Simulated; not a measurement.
# LaCo5, PBEsol: a self-consistent calculation at fixed positions

Program: an electronic-structure code (development build), plane waves with its own PAW datasets. The cell is a known structure type with other elements put in, then strained and with its atoms displaced. It was generated, and needn't be a real material.

## Input

Lengths are in Å, energies in eV and positions fractional. Keys for the starting density, mixing and convergence are left out.

```yaml
crystal:
  lattice:
    - [2.591425, 4.490352, 0.048982]
    - [-2.589715, 4.489364, 0.040638]
    - [0.006496, 0.04028, 3.996349]
  atoms:
    - { symbol: La, position: [0.982278, 0.987442, 0.993407] }
    - { symbol: Co, position: [0.340004, 0.311783, 0.984793] }
    - { symbol: Co, position: [0.668517, 0.687326, 0.957133] }
    - { symbol: Co, position: [0.475563, 0.512482, 0.483349] }
    - { symbol: Co, position: [0.520287, 0.010605, 0.503677] }
    - { symbol: Co, position: [0.988377, 0.492199, 0.487382] }
kpoints:
  mp_grid: { grid: [4, 4, 5], shift: [0.5, 0.5, 0.5] }
magnetization:
  spin_polarized: false
scf:
  occupations: { method: fermi_dirac }
  lower_state_search: "off"
hamiltonian:
  pseudopotentials: { kind: paw }
  xc: pbesol
basis:
  ecutwfc: 420
```

## Result

- Free energy: -31624.7567 eV per cell, -5270.7928 eV per atom (its zero depends on the PAW datasets)
- Energy extrapolated to zero smearing: -31624.5022 eV per cell
- Valence electrons: 96
- k-points at the start of the run: 40
- Spin: not polarised

Electrons near each atom are the smooth valence density's integral over a sphere (radii in Å: La 1.40, Co 1.39). The spheres may overlap, only waves up to 11 Å⁻¹ are summed, and the values aren't ionic charges.

| Atom | Electrons |
|---|---|
| La 1 | 8.31 |
| Co 2 | 16.72 |
| Co 3 | 16.72 |
| Co 4 | 16.62 |
| Co 5 | 16.78 |
| Co 6 | 16.68 |

Long-wave Fourier components of the smooth valence density, as its integral over the cell times exp(-iG·r), in electrons:

| h k l | d, Å | Re | Im |
|---|---|---|---|
| 1 1 0 | 4.489 | -25.3 | 3.88 |
| 1 0 0 | 4.488 | -22.8 | 1.86 |
| 0 1 0 | 4.487 | -19.2 | -0.04 |
| 0 0 1 | 3.996 | -8.61 | 3.12 |
| 1 1 1 | 3.015 | 3.10 | -3.63 |
| 1 0 1 | 3.004 | 1.56 | -2.27 |
| 0 1 1 | 2.995 | 5.11 | 1.42 |
| 0 1 -1 | 2.973 | 8.91 | -0.62 |
| 1 0 -1 | 2.966 | 5.67 | 1.95 |
| 1 1 -1 | 2.955 | -0.12 | 2.79 |
| 2 1 0 | 2.592 | 14.1 | -8.82 |
| 1 2 0 | 2.591 | 13.9 | 5.26 |
| 1 -1 0 | 2.591 | 13.9 | 2.46 |
| 2 2 0 | 2.245 | 26.1 | 1.19 |

This state isn't known to be the ground state.
